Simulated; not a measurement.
# Gd3As3, a composed functional: a self-consistent calculation at fixed positions

Program: an electronic-structure code (development build), plane waves with its own PAW datasets. The cell is a slab in vacuum. It was generated, and needn't be a real material.

## Input

Lengths are in Å, energies in eV and positions fractional. Keys for the starting density, mixing and convergence are left out.

```yaml
crystal:
  lattice:
    - [4.035118, 0.0, 0.0]
    - [-0.076686, -4.150723, 0.0]
    - [0.0, 0.0, 22.70396334]
  atoms:
    - { symbol: Gd, position: [0.246188, 0.244993, 0.37470609] }
    - { symbol: Gd, position: [0.723154, 0.768911, 0.4999634] }
    - { symbol: Gd, position: [0.221831, 0.266722, 0.62367558] }
    - { symbol: As, position: [0.749418, 0.734842, 0.37438397] }
    - { symbol: As, position: [0.213168, 0.270752, 0.50356523] }
    - { symbol: As, position: [0.730546, 0.755914, 0.62561603] }
kpoints:
  mp_grid: { grid: [5, 4, 1], shift: [0.5, 0.5, 0.0] }
magnetization:
  spin_polarized: false
scf:
  occupations: { method: fermi_dirac, width: 0.0263 }
  lower_state_search: "off"
hamiltonian:
  pseudopotentials: { kind: paw }
  xc: { exchange: { rpbe: 0.32, rpw86: 0.68 }, correlation: lda }
efield:
  axis: 3
  dipole_correction: true
basis:
  ecutwfc: 420
```

## Result

- Free energy: -43096.4242 eV per cell, -7182.7374 eV per atom (its zero depends on the PAW datasets)
- Energy extrapolated to zero smearing: -43096.4097 eV per cell
- Valence electrons: 99
- k-points at the start of the run: 10
- Spin: not polarised

Electrons near each atom are the smooth valence density's integral over a sphere (radii in Å: Gd 1.40, As 1.40). The spheres may overlap, only waves up to 11 Å⁻¹ are summed, and the values aren't ionic charges.

| Atom | Electrons |
|---|---|
| Gd 1 | 15.85 |
| Gd 2 | 15.90 |
| Gd 3 | 15.89 |
| As 4 | 14.26 |
| As 5 | 14.38 |
| As 6 | 14.25 |

Long-wave Fourier components of the smooth valence density, as the integral over the cell of the density times exp(-iG·r), in electrons:

| h k l | d, Å | Re | Im |
|---|---|---|---|
| 0 0 1 | 22.704 | -78.8 | 0.20 |
| 0 0 2 | 11.352 | 31.7 | -0.64 |
| 0 0 3 | 7.568 | 12.5 | 1.28 |
| 0 0 4 | 5.676 | -28.5 | -1.81 |
| 0 0 5 | 4.541 | 11.1 | 1.92 |
| 0 1 0 | 4.151 | -1.70 | -0.76 |
| 0 1 1 | 4.083 | 1.32 | 0.33 |
| 0 1 -1 | 4.083 | 1.10 | 0.58 |
| 1 0 0 | 4.034 | 1.65 | -0.46 |
| 1 0 1 | 3.972 | -1.25 | 0.62 |
| 1 0 -1 | 3.972 | -1.47 | -0.20 |
| 0 1 2 | 3.898 | -0.48 | 0.58 |
| 0 1 -2 | 3.898 | 0.37 | 0.13 |
| 1 0 2 | 3.801 | 0.23 | -0.19 |

A later search on this cell and these settings reached a state 6.3 meV per atom lower, so the state above isn't the ground state. Spin polarisation was switched off, and a magnetic state may lie much lower.
